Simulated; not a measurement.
# Te2I2Bi2, PBE with spin-orbit coupling: a self-consistent calculation at fixed positions

Program: an electronic-structure code (development build), plane waves with its own PAW datasets. The cell is strained, with displaced atoms. It was generated, and needn't be a real material.

## Input

Lengths are in Å, energies in eV and positions fractional. Keys for the starting density, mixing and convergence are left out.

```yaml
crystal:
  lattice:
    - [6.540075, 3.745304, 0.042448]
    - [-2.15372, 3.699742, -0.072262]
    - [4.4371, -0.056369, 6.737314]
  atoms:
    - { symbol: Te, position: [0.131232, 0.224753, 0.41539] }
    - { symbol: Te, position: [0.631206, 0.703149, 0.409711] }
    - { symbol: I, position: [0.305951, 0.38233, 0.739727] }
    - { symbol: I, position: [0.787483, 0.83592, 0.726607] }
    - { symbol: Bi, position: [0.988617, 0.031182, 0.001492] }
    - { symbol: Bi, position: [0.497975, 0.487896, 0.01304] }
kpoints:
  mp_grid: { grid: [3, 5, 3], shift: [0.5, 0.0, 0.0] }
magnetization:
  noncollinear: true
  spin_orbit: true
scf:
  occupations: { method: gaussian, width: 0.1392 }
hamiltonian:
  pseudopotentials: { kind: paw_fr }
  xc: pbe
basis:
  ecutwfc: 420
```

## Result

- Free energy: -53872.4145 eV per cell, -8978.7358 eV per atom (its zero depends on the PAW datasets)
- Energy extrapolated to zero smearing: -53872.4011 eV per cell
- Valence electrons: 96
- k-points at the start of the run: 23
- Spin: spinor wavefunctions, with every site's spin moment under 0.01 μB

Electrons near each atom are the smooth valence density's integral over a sphere (radii in Å: Te 1.40, I 1.40, Bi 1.40). The spheres may overlap, only waves up to 11 Å⁻¹ are summed, and the values aren't ionic charges.

| Atom | Electrons |
|---|---|
| Te 1 | 13.95 |
| Te 2 | 13.95 |
| I 3 | 15.04 |
| I 4 | 15.04 |
| Bi 5 | 12.73 |
| Bi 6 | 12.73 |

Long-wave Fourier components of the smooth valence density, as its integral over the cell times exp(-iG·r), in electrons:

| h k l | d, Å | Re | Im |
|---|---|---|---|
| 0 0 1 | 6.677 | -1.69 | 13.7 |
| 1 0 1 | 6.595 | -0.41 | -0.75 |
| 1 0 0 | 6.532 | -1.68 | 1.23 |
| 0 1 -1 | 4.116 | 2.91 | -2.05 |
| 0 1 0 | 4.035 | -4.47 | -0.84 |
| 1 0 2 | 3.852 | 3.66 | 0.93 |
| 1 0 -1 | 3.814 | -0.23 | 0.19 |
| 2 0 1 | 3.768 | -1.72 | -0.31 |
| 1 -1 1 | 3.732 | -3.12 | 2.48 |
| 1 1 0 | 3.710 | -6.19 | 0.71 |
| 0 0 2 | 3.338 | 5.24 | 12.2 |
| 1 -1 2 | 3.307 | -2.09 | 8.09 |
| 2 0 2 | 3.297 | 54.2 | -18.5 |
| 1 1 -1 | 3.276 | 54.2 | 18.7 |

This state isn't known to be the ground state.
